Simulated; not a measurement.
# GdBi2O4I, PBE +U: a self-consistent calculation at fixed positions

Program: an electronic-structure code (development build), plane waves with its own PAW datasets. The cell is strained, with displaced atoms. It was generated, and needn't be a real material.

## Input

Lengths are in Å, energies in eV and positions fractional. Keys for the starting density, mixing and convergence are left out.

```yaml
crystal:
  lattice:
    - [4.047613, -0.020959, 0.137796]
    - [-0.020959, 3.971689, 0.000514]
    - [0.336198, 0.001255, 9.722336]
  atoms:
    - { symbol: Gd, position: [0.991026, 0.971876, 0.004182] }
    - { symbol: Bi, position: [0.49732, 0.507209, 0.744708] }
    - { symbol: Bi, position: [0.502842, 0.505212, 0.257179] }
    - { symbol: O, position: [0.497865, 0.98926, 0.853675] }
    - { symbol: O, position: [0.010243, 0.503278, 0.856383] }
    - { symbol: O, position: [0.502278, 0.003381, 0.15044] }
    - { symbol: O, position: [0.989059, 0.504917, 0.13551] }
    - { symbol: I, position: [0.989557, 0.998081, 0.498234] }
kpoints:
  mp_grid: { grid: [5, 5, 2], shift: [0.0, 0.5, 0.5] }
magnetization:
  spin_polarized: true
scf:
  occupations: { method: fermi_dirac }
hamiltonian:
  pseudopotentials: { kind: paw }
  xc: pbe
  hubbard:
    projectors: all-electron-ortho-atomic
    sites: [{ species: Gd, l: f, u_eff: 3.24 }]
basis:
  ecutwfc: 420
```

## Result

- Free energy: -43912.6971 eV per cell, -5489.0871 eV per atom (its zero depends on the PAW datasets)
- Energy extrapolated to zero smearing: -43912.6970 eV per cell
- Valence electrons: 89
- k-points at the start of the run: 25
- Spin: collinear
- Total spin moment of the cell: about 7.0 μB

Electrons near each atom are the smooth valence density's integral over a sphere (radii in Å: Gd 1.40, Bi 1.40, O 0.95, I 1.40). The spheres may overlap, only waves up to 11 Å⁻¹ are summed, and the values aren't ionic charges. The spin moments are the program's own, from other spheres that don't overlap.

| Atom | Electrons | Spin moment, μB |
|---|---|---|
| Gd 1 | 15.70 | 6.82 |
| Bi 2 | 12.69 | 0.00 |
| Bi 3 | 12.66 | 0.00 |
| O 4 | 5.66 | -0.01 |
| O 5 | 5.66 | 0.00 |
| O 6 | 5.67 | -0.01 |
| O 7 | 5.67 | -0.01 |
| I 8 | 15.11 | 0.00 |

Eigenvalues of the Hubbard occupation matrices (spin up; spin down):

- Gd 1 4f: 1.00 1.00 1.00 1.00 1.00 1.00 1.00; 0.01 0.01 0.01 0.01 0.01 0.01 0.03

Long-wave Fourier components of the smooth valence density, as its integral over the cell times exp(-iG·r), in electrons:

| h k l | d, Å | Re | Im |
|---|---|---|---|
| 0 0 1 | 9.705 | 14.1 | -0.49 |
| 0 0 2 | 4.853 | 0.20 | -0.17 |
| 1 0 0 | 4.040 | 5.29 | 1.59 |
| 0 1 0 | 3.971 | 5.12 | 3.65 |
| 1 0 1 | 3.824 | 2.56 | -0.29 |
| 0 1 1 | 3.677 | 0.14 | 1.56 |
| 0 1 -1 | 3.675 | 0.88 | 2.97 |
| 1 0 -1 | 3.642 | 0.65 | 0.14 |
| 0 0 3 | 3.235 | -14.9 | -1.57 |
| 1 0 2 | 3.215 | 40.2 | 0.66 |
| 0 1 2 | 3.075 | 35.6 | 0.93 |
| 0 1 -2 | 3.072 | 36.1 | 1.63 |
| 1 0 -2 | 3.005 | 36.4 | 1.91 |
| 1 -1 0 | 2.847 | 16.8 | -0.16 |

This state isn't known to be the ground state.
